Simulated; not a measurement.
# C8Ti6, r2SCAN: a self-consistent calculation at fixed positions

Program: an electronic-structure code (development build), plane waves with its own PAW datasets. The cell is a known structure type with other elements put in, then strained and with its atoms displaced. It was generated, and needn't be a real material.

## Input

Lengths are in Å, energies in eV and positions fractional. Keys for the starting density, mixing and convergence are left out.

```yaml
crystal:
  lattice:
    - [-3.238275, 3.32709, 3.153118]
    - [3.440565, -3.281097, 3.309415]
    - [3.25753, 3.300353, -3.107125]
  atoms:
    - { symbol: C, position: [0.156997, 0.147149, 0.136524] }
    - { symbol: C, position: [0.837597, 0.477092, 0.983151] }
    - { symbol: C, position: [0.527025, 0.994089, 0.351904] }
    - { symbol: C, position: [0.973522, 0.857255, 0.496317] }
    - { symbol: C, position: [0.339439, 0.493505, 0.013154] }
    - { symbol: C, position: [0.627681, 0.64847, 0.660288] }
    - { symbol: C, position: [0.984965, 0.360594, 0.498611] }
    - { symbol: C, position: [0.504607, 0.014359, 0.821431] }
    - { symbol: Ti, position: [0.24003, 0.64238, 0.370625] }
    - { symbol: Ti, position: [0.381353, 0.279689, 0.631017] }
    - { symbol: Ti, position: [0.798827, 0.893549, 0.114814] }
    - { symbol: Ti, position: [0.185597, 0.779918, 0.902115] }
    - { symbol: Ti, position: [0.648983, 0.378842, 0.229144] }
    - { symbol: Ti, position: [0.88682, 0.151263, 0.779791] }
kpoints:
  mp_grid: { grid: [4, 4, 4], shift: [0.5, 0.0, 0.0] }
magnetization:
  spin_polarized: false
scf:
  occupations: { method: cold, width: 0.0473 }
  lower_state_search: "off"
hamiltonian:
  pseudopotentials: { kind: paw }
  xc: r2scan
basis:
  ecutwfc: 500
```

## Result

- Free energy: -17036.1870 eV per cell, -1216.8705 eV per atom (its zero depends on the PAW datasets)
- Energy extrapolated to zero smearing: -17036.1859 eV per cell
- Valence electrons: 104
- k-points at the start of the run: 32
- Spin: not polarised

Electrons near each atom are the smooth valence density's integral over a sphere (radii in Å: C 1.06, Ti 1.40). The spheres may overlap, only waves up to 11 Å⁻¹ are summed, and the values aren't ionic charges.

| Atom | Electrons |
|---|---|
| C 1 | 3.79 |
| C 2 | 3.82 |
| C 3 | 3.61 |
| C 4 | 3.60 |
| C 5 | 3.68 |
| C 6 | 3.65 |
| C 7 | 3.67 |
| C 8 | 3.78 |
| Ti 9 | 11.29 |
| Ti 10 | 11.27 |
| Ti 11 | 11.40 |
| Ti 12 | 11.22 |
| Ti 13 | 11.39 |
| Ti 14 | 11.58 |

Long-wave Fourier components of the smooth valence density, as its integral over the cell times exp(-iG·r), in electrons:

| h k l | d, Å | Re | Im |
|---|---|---|---|
| 0 1 0 | 4.793 | 0.16 | -1.74 |
| 0 0 1 | 4.720 | 4.85 | -0.23 |
| 1 -1 0 | 4.696 | -2.28 | 0.86 |
| 1 0 0 | 4.655 | 1.33 | -0.59 |
| 0 1 -1 | 4.592 | -0.25 | -1.40 |
| 1 0 -1 | 4.508 | 0.37 | 4.60 |
| 1 -1 -1 | 3.344 | 2.70 | -1.55 |
| 1 -1 1 | 3.313 | -2.99 | 0.63 |
| 1 1 -1 | 3.227 | 1.93 | -1.02 |
| 0 1 1 | 2.780 | 12.1 | 11.5 |
| 1 -2 0 | 2.756 | 7.16 | 15.4 |
| 1 0 1 | 2.744 | 9.48 | 9.30 |
| 1 1 0 | 2.732 | 13.6 | 11.5 |
| 1 -2 1 | 2.708 | -5.43 | -17.6 |

This state isn't known to be the ground state.
